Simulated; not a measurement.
# GeCu2MgO12, PBE: a self-consistent calculation at fixed positions

Program: an electronic-structure code (development build), plane waves with its own PAW datasets. The cell is a known structure type with other elements put in, then strained and with its atoms displaced. It was generated, and needn't be a real material.

## Input

Lengths are in Å, energies in eV and positions fractional. Keys for the starting density, mixing and convergence are left out.

```yaml
crystal:
  lattice:
    - [2.758146, 4.581396, 0.059654]
    - [-2.696725, 4.545934, 0.022439]
    - [0.068038, 0.086653, 9.458856]
  atoms:
    - { symbol: Ge, position: [0.00602, 0.996185, 0.000706] }
    - { symbol: Cu, position: [0.326741, 0.33762, 0.998977] }
    - { symbol: Cu, position: [0.671704, 0.667536, 0.999676] }
    - { symbol: Mg, position: [0.000284, 0.996982, 0.496543] }
    - { symbol: O, position: [0.310206, 0.69533, 0.109622] }
    - { symbol: O, position: [0.992234, 0.297973, 0.104175] }
    - { symbol: O, position: [0.685385, 0.006435, 0.104588] }
    - { symbol: O, position: [0.005948, 0.688661, 0.896037] }
    - { symbol: O, position: [0.692644, 0.314564, 0.894011] }
    - { symbol: O, position: [0.303918, 0.001884, 0.897741] }
    - { symbol: O, position: [0.307917, 0.689257, 0.375043] }
    - { symbol: O, position: [0.00388, 0.298981, 0.374383] }
    - { symbol: O, position: [0.692978, 0.994339, 0.377399] }
    - { symbol: O, position: [0.999339, 0.689602, 0.624142] }
    - { symbol: O, position: [0.698214, 0.315427, 0.620223] }
    - { symbol: O, position: [0.303099, 0.99948, 0.622306] }
kpoints:
  mp_grid: { grid: [4, 4, 2], shift: [0.5, 0.5, 0.5] }
magnetization:
  spin_polarized: false
scf:
  occupations: { method: fermi_dirac }
  lower_state_search: "off"
hamiltonian:
  pseudopotentials: { kind: paw }
  xc: pbe
basis:
  ecutwfc: 420
```

## Result

- Free energy: -26239.7112 eV per cell, -1639.9820 eV per atom (its zero depends on the PAW datasets)
- Energy extrapolated to zero smearing: -26239.2583 eV per cell
- Valence electrons: 134
- k-points at the start of the run: 16
- Spin: not polarised

Electrons near each atom are the smooth valence density's integral over a sphere (radii in Å: Ge 1.40, Cu 1.40, Mg 1.40, O 0.95). The spheres may overlap, only waves up to 11 Å⁻¹ are summed, and the values aren't ionic charges.

| Atom | Electrons |
|---|---|
| Ge 1 | 14.35 |
| Cu 2 | 18.53 |
| Cu 3 | 18.56 |
| Mg 4 | 9.99 |
| O 5 | 5.45 |
| O 6 | 5.51 |
| O 7 | 5.47 |
| O 8 | 5.50 |
| O 9 | 5.45 |
| O 10 | 5.51 |
| O 11 | 5.14 |
| O 12 | 5.16 |
| O 13 | 5.14 |
| O 14 | 5.14 |
| O 15 | 5.13 |
| O 16 | 5.13 |

Long-wave Fourier components of the smooth valence density, as its integral over the cell times exp(-iG·r), in electrons:

| h k l | d, Å | Re | Im |
|---|---|---|---|
| 0 0 1 | 9.457 | 42.9 | -0.46 |
| 0 0 2 | 4.729 | 61.4 | 0.47 |
| 1 0 0 | 4.709 | 10.5 | -0.65 |
| 0 1 0 | 4.655 | 8.80 | 0.52 |
| 1 1 0 | 4.563 | 9.05 | -1.00 |
| 1 0 1 | 4.251 | -12.0 | -0.30 |
| 0 1 -1 | 4.181 | -12.9 | 1.08 |
| 1 0 -1 | 4.180 | -12.1 | -0.75 |
| 0 1 1 | 4.172 | -13.0 | -0.99 |
| 1 1 1 | 4.139 | -13.2 | -0.90 |
| 1 1 -1 | 4.081 | -13.3 | 0.44 |
| 1 0 2 | 3.373 | 4.66 | 0.06 |
| 0 1 -2 | 3.322 | 3.36 | 0.30 |
| 1 1 2 | 3.313 | 1.72 | -0.34 |

This state isn't known to be the ground state.
